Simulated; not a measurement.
# Ru3Zr3Si3, a composed functional: a self-consistent calculation at fixed positions

Program: an electronic-structure code (development build), plane waves with its own PAW datasets. The cell is strained, with displaced atoms. It was generated, and needn't be a real material.

## Input

Lengths are in Å, energies in eV and positions fractional. Keys for the starting density, mixing and convergence are left out.

```yaml
crystal:
  lattice:
    - [3.348367, 5.976872, -0.069559]
    - [-3.312986, 5.956445, -0.114594]
    - [0.02474, -0.058407, 3.699653]
  atoms:
    - { symbol: Ru, position: [0.222951, 0.762361, 0.032393] }
    - { symbol: Ru, position: [0.748581, 0.99858, 0.986786] }
    - { symbol: Ru, position: [0.022287, 0.219007, 0.993426] }
    - { symbol: Zr, position: [0.623146, 0.370126, 0.499184] }
    - { symbol: Zr, position: [0.381341, 0.028487, 0.539523] }
    - { symbol: Zr, position: [0.977026, 0.598698, 0.497559] }
    - { symbol: Si, position: [0.023882, 0.002793, 0.472026] }
    - { symbol: Si, position: [0.346699, 0.311945, 0.020036] }
    - { symbol: Si, position: [0.656372, 0.696353, 0.994586] }
kpoints:
  mp_grid: { grid: [3, 3, 5], shift: [0.5, 0.5, 0.0] }
magnetization:
  spin_polarized: false
scf:
  occupations: { method: cold, width: 0.0699 }
  lower_state_search: "off"
hamiltonian:
  pseudopotentials: { kind: paw }
  xc: { exchange: { slater: 0.76, pbe: 0.24 }, correlation: vwn5 }
basis:
  ecutwfc: 420
```

## Result

- Free energy: -31602.7238 eV per cell, -3511.4138 eV per atom (its zero depends on the PAW datasets)
- Energy extrapolated to zero smearing: -31602.7238 eV per cell
- Valence electrons: 96
- k-points at the start of the run: 23
- Spin: not polarised

Electrons near each atom are the smooth valence density's integral over a sphere (radii in Å: Ru 1.40, Zr 1.40, Si 1.40). The spheres may overlap, only waves up to 11 Å⁻¹ are summed, and the values aren't ionic charges.

| Atom | Electrons |
|---|---|
| Ru 1 | 15.35 |
| Ru 2 | 15.37 |
| Ru 3 | 15.48 |
| Zr 4 | 10.06 |
| Zr 5 | 10.33 |
| Zr 6 | 10.06 |
| Si 7 | 4.42 |
| Si 8 | 3.80 |
| Si 9 | 3.65 |

Long-wave Fourier components of the smooth valence density, as its integral over the cell times exp(-iG·r), in electrons:

| h k l | d, Å | Re | Im |
|---|---|---|---|
| 1 1 0 | 5.964 | 6.73 | 0.57 |
| 1 0 0 | 5.831 | 11.1 | -0.59 |
| 0 1 0 | 5.800 | 13.5 | -2.81 |
| 0 0 1 | 3.698 | 13.9 | 0.27 |
| 2 1 0 | 3.424 | -14.1 | -8.80 |
| 1 2 0 | 3.405 | -14.0 | 4.63 |
| 1 -1 0 | 3.330 | -11.4 | 1.26 |
| 1 1 -1 | 3.188 | 11.2 | 4.89 |
| 0 1 -1 | 3.157 | 11.4 | -0.09 |
| 1 0 -1 | 3.128 | 13.6 | -0.69 |
| 1 0 1 | 3.118 | 9.69 | -3.33 |
| 1 1 1 | 3.100 | 12.7 | -2.18 |
| 0 1 1 | 3.081 | 16.4 | 4.23 |
| 2 2 0 | 2.982 | 2.24 | 1.07 |

This state isn't known to be the ground state.
